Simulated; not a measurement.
# CrRb2F6, a composed functional: a self-consistent calculation at fixed positions

Program: an electronic-structure code (development build), plane waves with its own PAW datasets. The cell is strained, with displaced atoms. It was generated, and needn't be a real material.

## Input

Lengths are in Å, energies in eV and positions fractional. Keys for the starting density, mixing and convergence are left out.

```yaml
crystal:
  lattice:
    - [0.066931, 4.247054, 4.329208]
    - [4.208343, 0.09261, 4.303529]
    - [4.20826, 4.221292, 0.092694]
  atoms:
    - { symbol: Cr, position: [0.994201, 0.003624, 0.00166] }
    - { symbol: Rb, position: [0.251441, 0.24909, 0.235503] }
    - { symbol: Rb, position: [0.75468, 0.732919, 0.764587] }
    - { symbol: F, position: [0.810416, 0.196847, 0.195402] }
    - { symbol: F, position: [0.20963, 0.785274, 0.201419] }
    - { symbol: F, position: [0.212343, 0.794154, 0.816102] }
    - { symbol: F, position: [0.779921, 0.218351, 0.806251] }
    - { symbol: F, position: [0.209187, 0.193449, 0.796429] }
    - { symbol: F, position: [0.789246, 0.786795, 0.21031] }
kpoints:
  mp_grid: { grid: [4, 4, 4], shift: [0.0, 0.0, 0.0] }
magnetization:
  spin_polarized: false
scf:
  occupations: { method: fermi_dirac, width: 0.0575 }
  lower_state_search: "off"
hamiltonian:
  pseudopotentials: { kind: paw }
  xc: { exchange: { b88: 0.17, rpbe: 0.83 }, correlation: pbesol }
basis:
  ecutwfc: 420
```

## Result

- Free energy: -14827.0736 eV per cell, -1647.4526 eV per atom (its zero depends on the PAW datasets)
- Energy extrapolated to zero smearing: -14826.9736 eV per cell
- Valence electrons: 74
- k-points at the start of the run: 36
- Spin: not polarised

Electrons near each atom are the smooth valence density's integral over a sphere (radii in Å: Cr 1.40, Rb 1.40, F 0.96). The spheres may overlap, only waves up to 11 Å⁻¹ are summed, and the values aren't ionic charges.

| Atom | Electrons |
|---|---|
| Cr 1 | 17.82 |
| Rb 2 | 7.47 |
| Rb 3 | 7.47 |
| F 4 | 6.87 |
| F 5 | 6.79 |
| F 6 | 6.84 |
| F 7 | 6.80 |
| F 8 | 6.80 |
| F 9 | 6.76 |

Long-wave Fourier components of the smooth valence density, as the integral over the cell of the density times exp(-iG·r), in electrons:

| h k l | d, Å | Re | Im |
|---|---|---|---|
| 1 1 1 | 4.958 | 23.4 | -0.20 |
| 1 0 0 | 4.854 | 21.5 | 0.23 |
| 0 0 1 | 4.817 | 24.9 | -0.49 |
| 0 1 0 | 4.815 | 21.0 | 0.07 |
| 1 1 0 | 4.268 | 13.5 | -1.28 |
| 1 0 1 | 4.186 | 13.5 | -1.13 |
| 0 1 1 | 4.174 | 14.6 | -0.86 |
| 2 1 1 | 3.031 | 9.64 | -1.92 |
| 1 2 1 | 3.008 | 10.7 | -0.11 |
| 1 1 2 | 2.979 | 11.8 | 1.66 |
| 1 0 -1 | 2.961 | 10.3 | 0.94 |
| 0 1 -1 | 2.948 | 9.44 | 0.16 |
| 1 -1 0 | 2.933 | 9.30 | -0.26 |
| 2 2 1 | 2.599 | 8.18 | -1.08 |

This state isn't known to be the ground state. Spin polarisation was switched off, and a magnetic state may lie much lower.
